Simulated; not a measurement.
# I6Si2Br, PBE with spin-orbit coupling: a self-consistent calculation at fixed positions

Program: an electronic-structure code (development build), plane waves with its own PAW datasets. The cell is a crystal's, with a point defect. It was generated, and needn't be a real material.

## Input

Lengths are in Å, energies in eV and positions fractional. Keys for the starting density, mixing and convergence are left out.

```yaml
crystal:
  lattice:
    - [7.392352, -0.110263, -0.184646]
    - [-3.791667, 6.239468, 0.075543]
    - [-3.918795, 2.096557, 7.941453]
  atoms:
    - { symbol: I, position: [0.733512, 0.898834, 0.250661] }
    - { symbol: I, position: [0.097963, 0.598786, 0.265602] }
    - { symbol: I, position: [0.402907, 0.246666, 0.255573] }
    - { symbol: I, position: [0.238793, 0.092046, 0.748164] }
    - { symbol: I, position: [0.928201, 0.403067, 0.740654] }
    - { symbol: I, position: [0.588076, 0.759669, 0.740442] }
    - { symbol: Si, position: [0.04066, 0.914564, 0.174095] }
    - { symbol: Si, position: [0.918819, 0.065444, 0.805954] }
    - { symbol: Br, position: [0.5857, 0.309168, 0.943074] }
kpoints:
  mp_grid: { grid: [3, 3, 3], shift: [0.5, 0.0, 0.5] }
magnetization:
  noncollinear: true
  spin_orbit: true
scf:
  occupations: { method: fermi_dirac, width: 0.138 }
hamiltonian:
  pseudopotentials: { kind: paw_fr }
  xc: pbe
total_charge: -2
basis:
  ecutwfc: 420
```

## Result

- Free energy: -49138.1843 eV per cell, -5459.7983 eV per atom (its zero depends on the PAW datasets)
- Energy extrapolated to zero smearing: -49138.0552 eV per cell
- Valence electrons: 119
- k-points at the start of the run: 14
- Spin: spinor wavefunctions, with every site's spin moment under 0.01 μB

Electrons near each atom are the smooth valence density's integral over a sphere (radii in Å: I 1.40, Si 1.40, Br 1.40). The spheres may overlap, only waves up to 11 Å⁻¹ are summed, and the values aren't ionic charges.

| Atom | Electrons |
|---|---|
| I 1 | 15.17 |
| I 2 | 15.27 |
| I 3 | 15.19 |
| I 4 | 15.26 |
| I 5 | 15.30 |
| I 6 | 15.28 |
| Si 7 | 3.45 |
| Si 8 | 3.77 |
| Br 9 | 6.33 |

Long-wave Fourier components of the smooth valence density, as its integral over the cell times exp(-iG·r), in electrons:

| h k l | d, Å | Re | Im |
|---|---|---|---|
| 0 0 1 | 7.847 | 4.33 | 2.28 |
| 1 -1 -1 | 6.263 | 7.28 | -5.76 |
| 0 1 0 | 5.989 | 4.46 | -4.22 |
| 1 0 0 | 5.979 | 0.53 | 0.87 |
| 1 0 -1 | 5.630 | 1.27 | 1.60 |
| 1 -1 0 | 5.548 | 4.94 | -1.37 |
| 0 1 1 | 5.459 | 9.66 | -4.68 |
| 1 -1 -2 | 4.428 | -7.55 | -5.17 |
| 0 1 -1 | 4.276 | -5.67 | -4.89 |
| 1 0 1 | 4.193 | -6.40 | 4.29 |
| 0 0 2 | 3.924 | -72.2 | 2.62 |
| 1 0 -2 | 3.846 | -5.32 | 5.06 |
| 0 1 2 | 3.734 | -0.94 | -5.51 |
| 1 -1 1 | 3.728 | -2.04 | -4.17 |

This state isn't known to be the ground state.
